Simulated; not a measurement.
# InNSc3, PBE: a self-consistent calculation at fixed positions

Program: an electronic-structure code (development build), plane waves with its own PAW datasets. The cell matches entry 1533894 of the Crystallography Open Database, at 1.001 times its volume per atom.

## Input

Lengths are in Å, energies in eV and positions fractional. Keys for the starting density, mixing and convergence are left out.

```yaml
crystal:
  lattice:
    - [4.44961, 0.0, 0.0]
    - [0.0, 4.44961, 0.0]
    - [0.0, 0.0, 4.44961]
  atoms:
    - { symbol: In, position: [0.0, 0.0, 0.0] }
    - { symbol: "N", position: [0.5, 0.5, 0.5] }
    - { symbol: Sc, position: [0.5, 0.5, 0.0] }
    - { symbol: Sc, position: [0.0, 0.5, 0.5] }
    - { symbol: Sc, position: [0.5, 0.0, 0.5] }
kpoints:
  mp_grid: { grid: [4, 4, 4], shift: [0.0, 0.0, 0.0] }
magnetization:
  spin_polarized: false
scf:
  occupations: { method: gaussian, width: 0.0842 }
  lower_state_search: "off"
hamiltonian:
  pseudopotentials: { kind: paw }
  xc: pbe
basis:
  ecutwfc: 420
```

## Result

- Free energy: -12394.8837 eV per cell, -2478.9767 eV per atom (its zero depends on the PAW datasets)
- Energy extrapolated to zero smearing: -12394.8760 eV per cell
- Valence electrons: 51
- k-points at the start of the run: 10
- Spin: not polarised

Electrons near each atom are the smooth valence density's integral over a sphere (radii in Å: In 1.40, N 1.02, Sc 1.40). The spheres may overlap, only waves up to 11 Å⁻¹ are summed, and the values aren't ionic charges.

| Atom | Electrons |
|---|---|
| In 1 | 11.65 |
| N 2 | 4.92 |
| Sc 3 | 9.71 |
| Sc 4 | 9.71 |
| Sc 5 | 9.71 |

Long-wave Fourier components of the smooth valence density, as its integral over the cell times exp(-iG·r), in electrons:

| h k l | d, Å | Re | Im |
|---|---|---|---|
| 0 0 1 | 4.450 | -2.53 | 0.00 |
| 0 1 0 | 4.450 | -2.53 | 0.00 |
| 1 0 0 | 4.450 | -2.53 | 0.00 |
| 0 1 1 | 3.146 | 4.92 | 0.00 |
| 0 1 -1 | 3.146 | 4.92 | 0.00 |
| 1 0 1 | 3.146 | 4.92 | 0.00 |
| 1 0 -1 | 3.146 | 4.92 | 0.00 |
| 1 1 0 | 3.146 | 4.92 | 0.00 |
| 1 -1 0 | 3.146 | 4.92 | 0.00 |
| 1 1 1 | 2.569 | 19.9 | 0.00 |
| 1 1 -1 | 2.569 | 19.9 | 0.00 |
| 1 -1 1 | 2.569 | 19.9 | 0.00 |
| 1 -1 -1 | 2.569 | 19.9 | 0.00 |
| 0 0 2 | 2.225 | 22.0 | 0.00 |

This state isn't known to be the ground state.
